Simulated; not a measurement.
# Ir4Sr2, LDA with spin-orbit coupling: a self-consistent calculation at fixed positions

Program: an electronic-structure code (development build), plane waves with its own PAW datasets. The cell is a known structure type with other elements put in, at an estimated volume. It was generated, and needn't be a real material.

## Input

Lengths are in Å, energies in eV and positions fractional. Keys for the starting density, mixing and convergence are left out.

```yaml
crystal:
  lattice:
    - [0.0, 3.92241366, 3.92241366]
    - [3.92241366, 0.0, 3.92241366]
    - [3.92241366, 3.92241366, 0.0]
  atoms:
    - { symbol: Ir, position: [0.625, 0.625, 0.625], spin: 1, spin_axis: [0.70711, 0.70711, 0.0] }
    - { symbol: Ir, position: [0.125, 0.625, 0.625], spin: 1, spin_axis: [0.70711, 0.70711, 0.0] }
    - { symbol: Ir, position: [0.625, 0.625, 0.125], spin: 1, spin_axis: [0.70711, 0.70711, 0.0] }
    - { symbol: Ir, position: [0.625, 0.125, 0.625], spin: 1, spin_axis: [0.70711, 0.70711, 0.0] }
    - { symbol: Sr, position: [0.0, 0.0, 0.0] }
    - { symbol: Sr, position: [0.25, 0.25, 0.25] }
kpoints:
  mp_grid: { grid: [4, 4, 4], shift: [0.0, 0.0, 0.0] }
magnetization:
  noncollinear: true
  spin_orbit: true
scf:
  occupations: { method: fermi_dirac }
hamiltonian:
  pseudopotentials: { kind: paw_fr }
  xc: lda
basis:
  ecutwfc: 420
```

## Result

- Free energy: -53667.1501 eV per cell, -8944.5250 eV per atom (its zero depends on the PAW datasets)
- Energy extrapolated to zero smearing: -53667.0406 eV per cell
- Valence electrons: 88
- k-points at the start of the run: 18
- Spin: spinor wavefunctions, with every site's spin moment under 0.01 μB

Electrons near each atom are the smooth valence density's integral over a sphere (radii in Å: Ir 1.40, Sr 1.40). The spheres may overlap, only waves up to 11 Å⁻¹ are summed, and the values aren't ionic charges.

| Atom | Electrons |
|---|---|
| Ir 1 | 15.87 |
| Ir 2 | 15.87 |
| Ir 3 | 15.87 |
| Ir 4 | 15.87 |
| Sr 5 | 8.18 |
| Sr 6 | 8.18 |

Long-wave Fourier components of the smooth valence density, as its integral over the cell times exp(-iG·r), in electrons:

| h k l | d, Å | Re | Im |
|---|---|---|---|
| 0 0 1 | 4.529 | -12.0 | 12.0 |
| 0 1 0 | 4.529 | -12.0 | 12.0 |
| 1 0 0 | 4.529 | -12.0 | 12.0 |
| 1 1 1 | 4.529 | -12.0 | -12.0 |
| 0 1 -1 | 2.774 | 8.18 | 0.00 |
| 1 0 -1 | 2.774 | 8.18 | 0.00 |
| 1 1 2 | 2.774 | 8.18 | 0.00 |
| 1 2 1 | 2.774 | 8.18 | 0.00 |
| 1 -1 0 | 2.774 | 8.18 | 0.00 |
| 2 1 1 | 2.774 | 8.18 | 0.00 |
| 0 1 2 | 2.365 | 13.9 | 13.9 |
| 0 2 1 | 2.365 | 13.9 | 13.9 |
| 1 0 2 | 2.365 | 13.9 | 13.9 |
| 1 1 -1 | 2.365 | 13.9 | -13.9 |

This state isn't known to be the ground state.
